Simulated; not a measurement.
# Cd4Au4Ho4, PBE: a self-consistent calculation at fixed positions

Program: an electronic-structure code (development build), plane waves with its own PAW datasets. The cell is disordered. It was generated, and needn't be a real material.

## Input

Lengths are in Å, energies in eV and positions fractional. Keys for the starting density, mixing and convergence are left out.

```yaml
crystal:
  lattice:
    - [7.558101, -0.881943, 0.842979]
    - [-0.393798, 5.598255, 0.152226]
    - [0.272988, 1.577961, 7.302029]
  atoms:
    - { symbol: Cd, position: [0.984722, 0.473613, 0.507977] }
    - { symbol: Cd, position: [0.252373, 0.230051, 0.617542] }
    - { symbol: Cd, position: [0.784526, 0.640527, 0.238853] }
    - { symbol: Cd, position: [0.861419, 0.779622, 0.843762] }
    - { symbol: Au, position: [0.602162, 0.052971, 0.794782] }
    - { symbol: Au, position: [0.992913, 0.971242, 0.471861] }
    - { symbol: Au, position: [0.747173, 0.129325, 0.274066] }
    - { symbol: Au, position: [0.581804, 0.532217, 0.584562] }
    - { symbol: Ho, position: [0.514097, 0.394394, 0.034089] }
    - { symbol: Ho, position: [0.366638, 0.812049, 0.318109] }
    - { symbol: Ho, position: [0.24068, 0.677585, 0.783768] }
    - { symbol: Ho, position: [0.093344, 0.088327, 0.052052] }
kpoints:
  mp_grid: { grid: [3, 4, 3], shift: [0.5, 0.0, 0.0] }
magnetization:
  spin_polarized: false
scf:
  occupations: { method: fermi_dirac }
  lower_state_search: "off"
hamiltonian:
  pseudopotentials: { kind: paw }
  xc: pbe
basis:
  ecutwfc: 420
```

## Result

- Free energy: -130884.7524 eV per cell, -10907.0627 eV per atom (its zero depends on the PAW datasets)
- Energy extrapolated to zero smearing: -130883.3374 eV per cell
- Valence electrons: 240
- k-points at the start of the run: 19
- Spin: not polarised

Electrons near each atom are the smooth valence density's integral over a sphere (radii in Å: Cd 1.40, Au 1.40, Ho 1.40). The spheres may overlap, only waves up to 11 Å⁻¹ are summed, and the values aren't ionic charges.

| Atom | Electrons |
|---|---|
| Cd 1 | 18.81 |
| Cd 2 | 18.89 |
| Cd 3 | 18.89 |
| Cd 4 | 18.86 |
| Au 5 | 17.75 |
| Au 6 | 17.92 |
| Au 7 | 17.87 |
| Au 8 | 17.83 |
| Ho 9 | 18.97 |
| Ho 10 | 18.93 |
| Ho 11 | 18.99 |
| Ho 12 | 18.99 |

Long-wave Fourier components of the smooth valence density, as its integral over the cell times exp(-iG·r), in electrons:

| h k l | d, Å | Re | Im |
|---|---|---|---|
| 1 0 0 | 7.421 | 7.22 | 10.5 |
| 0 0 1 | 7.162 | -17.6 | 6.71 |
| 1 0 1 | 5.654 | 6.86 | 1.33 |
| 0 1 0 | 5.328 | 3.78 | 11.6 |
| 0 1 1 | 4.940 | 10.4 | -10.5 |
| 1 -1 0 | 4.855 | 26.6 | -14.3 |
| 1 0 -1 | 4.766 | -37.6 | 11.2 |
| 1 -1 -1 | 4.282 | 15.2 | -16.6 |
| 1 1 1 | 3.961 | -22.7 | 2.65 |
| 1 1 0 | 3.942 | 12.7 | 2.68 |
| 0 1 -1 | 3.822 | 14.1 | 5.51 |
| 1 -1 1 | 3.799 | 13.0 | -6.26 |
| 2 0 0 | 3.710 | -1.54 | -3.06 |
| 0 0 2 | 3.581 | -7.23 | 1.56 |

This state isn't known to be the ground state.
